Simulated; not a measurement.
# F6TlCs2K, PBE: a self-consistent calculation at fixed positions

Program: an electronic-structure code (development build), plane waves with its own PAW datasets. The cell is a crystal's, with a point defect. It was generated, and needn't be a real material.

## Input

Lengths are in Å, energies in eV and positions fractional. Keys for the starting density, mixing and convergence are left out.

```yaml
crystal:
  lattice:
    - [0.122155, 6.548299, 0.090155]
    - [6.659695, 0.122155, -0.052082]
    - [3.427896, 3.271229, -4.71154]
  atoms:
    - { symbol: F, position: [0.036495, 0.321057, 0.96442] }
    - { symbol: F, position: [0.287767, 0.00935, 0.01848] }
    - { symbol: F, position: [0.003025, 0.69922, 0.013009] }
    - { symbol: F, position: [0.723688, 0.994392, 0.980313] }
    - { symbol: Tl, position: [0.023004, 0.994034, 0.013455] }
    - { symbol: F, position: [0.194959, 0.237882, 0.567054] }
    - { symbol: F, position: [0.814441, 0.769666, 0.419447] }
    - { symbol: Cs, position: [0.488137, 0.472969, 0.015973] }
    - { symbol: K, position: [0.750735, 0.298942, 0.454511] }
    - { symbol: Cs, position: [0.267046, 0.753556, 0.493745] }
kpoints:
  mp_grid: { grid: [4, 4, 4], shift: [0.5, 0.5, 0.0] }
magnetization:
  spin_polarized: false
scf:
  occupations: { method: fermi_dirac }
  lower_state_search: "off"
hamiltonian:
  pseudopotentials: { kind: paw }
  xc: pbe
basis:
  ecutwfc: 420
```

## Result

- Free energy: -29176.4366 eV per cell, -2917.6437 eV per atom (its zero depends on the PAW datasets)
- Energy extrapolated to zero smearing: -29176.4366 eV per cell
- Valence electrons: 82
- k-points at the start of the run: 32
- Spin: not polarised

Electrons near each atom are the smooth valence density's integral over a sphere (radii in Å: F 0.96, Tl 1.40, Cs 1.40, K 1.40). The spheres may overlap, only waves up to 11 Å⁻¹ are summed, and the values aren't ionic charges.

| Atom | Electrons |
|---|---|
| F 1 | 6.76 |
| F 2 | 6.90 |
| F 3 | 6.78 |
| F 4 | 6.71 |
| Tl 5 | 12.50 |
| F 6 | 6.72 |
| F 7 | 6.78 |
| Cs 8 | 6.71 |
| K 9 | 7.83 |
| Cs 10 | 6.75 |

Long-wave Fourier components of the smooth valence density, as its integral over the cell times exp(-iG·r), in electrons:

| h k l | d, Å | Re | Im |
|---|---|---|---|
| 0 1 1 | 5.485 | 19.2 | 0.01 |
| 1 0 0 | 5.452 | 18.8 | -2.60 |
| 0 1 0 | 5.401 | 11.8 | -1.18 |
| 1 0 1 | 5.312 | 16.4 | -3.29 |
| 1 1 1 | 4.755 | 6.61 | 0.34 |
| 0 0 1 | 4.729 | 17.1 | -2.98 |
| 1 -1 0 | 4.581 | 9.75 | -3.48 |
| 1 1 0 | 3.367 | 1.41 | -0.38 |
| 1 -1 -1 | 3.342 | 9.86 | -0.44 |
| 1 1 2 | 3.339 | 1.80 | -0.66 |
| 0 2 1 | 3.328 | 33.2 | -0.78 |
| 2 0 1 | 3.272 | 31.8 | -3.28 |
| 1 -1 1 | 3.241 | -0.78 | -0.12 |
| 1 2 2 | 2.872 | -7.12 | -2.99 |

This state isn't known to be the ground state.
